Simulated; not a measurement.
# ZrK2B2O6, r2SCAN: a self-consistent calculation at fixed positions

Program: an electronic-structure code (development build), plane waves with its own PAW datasets. The cell is strained, with displaced atoms. It was generated, and needn't be a real material.

## Input

Lengths are in Å, energies in eV and positions fractional. Keys for the starting density, mixing and convergence are left out.

```yaml
crystal:
  lattice:
    - [2.530942, 4.306585, 0.105033]
    - [-2.751994, 4.434209, 0.199934]
    - [-0.03121, -2.718984, 5.687446]
  atoms:
    - { symbol: Zr, position: [0.001189, 0.986713, 0.994984] }
    - { symbol: K, position: [0.219926, 0.210944, 0.643834] }
    - { symbol: K, position: [0.834175, 0.739472, 0.38098] }
    - { symbol: B, position: [0.3722, 0.421526, 0.201862] }
    - { symbol: B, position: [0.615429, 0.588642, 0.765513] }
    - { symbol: O, position: [0.257351, 0.244636, 0.220237] }
    - { symbol: O, position: [0.689621, 0.275367, 0.212857] }
    - { symbol: O, position: [0.272616, 0.693293, 0.218994] }
    - { symbol: O, position: [0.263641, 0.783383, 0.782281] }
    - { symbol: O, position: [0.75675, 0.766906, 0.792694] }
    - { symbol: O, position: [0.805268, 0.246082, 0.778047] }
kpoints:
  mp_grid: { grid: [4, 4, 3], shift: [0.5, 0.5, 0.0] }
magnetization:
  spin_polarized: false
scf:
  occupations: { method: gaussian, width: 0.1401 }
  lower_state_search: "off"
hamiltonian:
  pseudopotentials: { kind: paw }
  xc: r2scan
basis:
  ecutwfc: 500
```

## Result

- Free energy: -11016.4361 eV per cell, -1001.4942 eV per atom (its zero depends on the PAW datasets)
- Energy extrapolated to zero smearing: -11016.4361 eV per cell
- Valence electrons: 72
- k-points at the start of the run: 24
- Spin: not polarised

Electrons near each atom are the smooth valence density's integral over a sphere (radii in Å: Zr 1.40, K 1.40, B 1.15, O 0.95). The spheres may overlap, only waves up to 11 Å⁻¹ are summed, and the values aren't ionic charges.

| Atom | Electrons |
|---|---|
| Zr 1 | 10.90 |
| K 2 | 7.94 |
| K 3 | 7.93 |
| B 4 | 6.09 |
| B 5 | 4.01 |
| O 6 | 5.97 |
| O 7 | 5.92 |
| O 8 | 6.08 |
| O 9 | 5.85 |
| O 10 | 6.02 |
| O 11 | 5.84 |

Long-wave Fourier components of the smooth valence density, as the integral over the cell of the density times exp(-iG·r), in electrons:

| h k l | d, Å | Re | Im |
|---|---|---|---|
| 0 0 1 | 5.776 | 7.37 | 0.91 |
| 0 1 0 | 4.530 | 5.53 | 0.41 |
| 1 0 0 | 4.290 | 8.59 | -1.60 |
| 1 1 -1 | 4.162 | 5.61 | 1.00 |
| 1 1 0 | 4.003 | 6.99 | 0.74 |
| 0 1 -1 | 3.966 | 9.05 | -6.00 |
| 1 0 -1 | 3.929 | 7.50 | -3.42 |
| 0 1 1 | 3.265 | 2.33 | 5.31 |
| 1 0 1 | 3.104 | -0.81 | 2.98 |
| 1 1 -2 | 2.975 | -0.09 | 2.30 |
| 0 0 2 | 2.888 | -21.6 | 0.29 |
| 1 1 1 | 2.806 | 21.5 | -0.10 |
| 1 0 -2 | 2.720 | 19.6 | -1.35 |
| 0 1 -2 | 2.688 | 20.4 | 1.54 |

This state isn't known to be the ground state.
